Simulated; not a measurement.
# Pd2Ni2Se10K2, PBE: a self-consistent calculation at fixed positions

Program: an electronic-structure code (development build), plane waves with its own PAW datasets. The cell is a known structure type with other elements put in, then strained and with its atoms displaced. It was generated, and needn't be a real material.

## Input

Lengths are in Å, energies in eV and positions fractional. Keys for the starting density, mixing and convergence are left out.

```yaml
crystal:
  lattice:
    - [5.98614, 0.139375, 0.12572]
    - [0.164846, 7.163837, -0.061468]
    - [-1.678758, -0.116433, 8.166146]
  atoms:
    - { symbol: Pd, position: [0.488337, 0.001836, 0.501292] }
    - { symbol: Pd, position: [0.502993, 0.504573, 0.497547] }
    - { symbol: Ni, position: [0.131492, 0.257241, 0.607246] }
    - { symbol: Ni, position: [0.869556, 0.744057, 0.396985] }
    - { symbol: Se, position: [0.73677, 0.242082, 0.631837] }
    - { symbol: Se, position: [0.270103, 0.735907, 0.367365] }
    - { symbol: Se, position: [0.714369, 0.254729, 0.901987] }
    - { symbol: Se, position: [0.274656, 0.749447, 0.092097] }
    - { symbol: Se, position: [0.030477, 0.751827, 0.658785] }
    - { symbol: Se, position: [0.967661, 0.242351, 0.324708] }
    - { symbol: Se, position: [0.31329, 0.981645, 0.730867] }
    - { symbol: Se, position: [0.697214, 0.476508, 0.284985] }
    - { symbol: Se, position: [0.684858, 0.011164, 0.283999] }
    - { symbol: Se, position: [0.302997, 0.515311, 0.717948] }
    - { symbol: K, position: [0.257291, 0.255047, 0.054232] }
    - { symbol: K, position: [0.734679, 0.746182, 0.9498] }
kpoints:
  mp_grid: { grid: [3, 3, 3], shift: [0.0, 0.0, 0.0] }
magnetization:
  spin_polarized: false
scf:
  occupations: { method: fermi_dirac }
  lower_state_search: "off"
hamiltonian:
  pseudopotentials: { kind: paw }
  xc: pbe
basis:
  ecutwfc: 420
```

## Result

- Free energy: -83396.0668 eV per cell, -5212.2542 eV per atom (its zero depends on the PAW datasets)
- Energy extrapolated to zero smearing: -83395.9395 eV per cell
- Valence electrons: 250
- k-points at the start of the run: 14
- Spin: not polarised

Electrons near each atom are the smooth valence density's integral over a sphere (radii in Å: Pd 1.40, Ni 1.38, Se 1.40, K 1.40). The spheres may overlap, only waves up to 11 Å⁻¹ are summed, and the values aren't ionic charges.

| Atom | Electrons |
|---|---|
| Pd 1 | 17.59 |
| Pd 2 | 17.73 |
| Ni 3 | 17.81 |
| Ni 4 | 17.92 |
| Se 5 | 15.25 |
| Se 6 | 15.32 |
| Se 7 | 15.06 |
| Se 8 | 15.03 |
| Se 9 | 15.25 |
| Se 10 | 15.19 |
| Se 11 | 15.17 |
| Se 12 | 15.36 |
| Se 13 | 15.22 |
| Se 14 | 15.30 |
| K 15 | 7.87 |
| K 16 | 7.86 |

Long-wave Fourier components of the smooth valence density, as its integral over the cell times exp(-iG·r), in electrons:

| h k l | d, Å | Re | Im |
|---|---|---|---|
| 0 0 1 | 8.198 | -67.1 | -0.01 |
| 0 1 0 | 7.157 | -1.91 | 0.20 |
| 1 0 0 | 5.885 | -11.2 | -0.99 |
| 0 1 -1 | 5.443 | -20.3 | -2.22 |
| 0 1 1 | 5.342 | 23.2 | -0.12 |
| 1 0 -1 | 5.249 | -29.6 | -0.41 |
| 1 1 0 | 4.642 | 24.9 | 0.31 |
| 1 -1 0 | 4.455 | -27.7 | 0.56 |
| 1 0 1 | 4.419 | 28.3 | -1.54 |
| 1 1 -1 | 4.337 | 18.2 | -0.69 |
| 1 -1 -1 | 4.136 | -17.1 | 0.06 |
| 0 0 2 | 4.099 | -6.89 | 1.42 |
| 1 1 1 | 3.796 | -4.11 | -2.39 |
| 1 -1 1 | 3.725 | 4.32 | -1.20 |

This state isn't known to be the ground state.
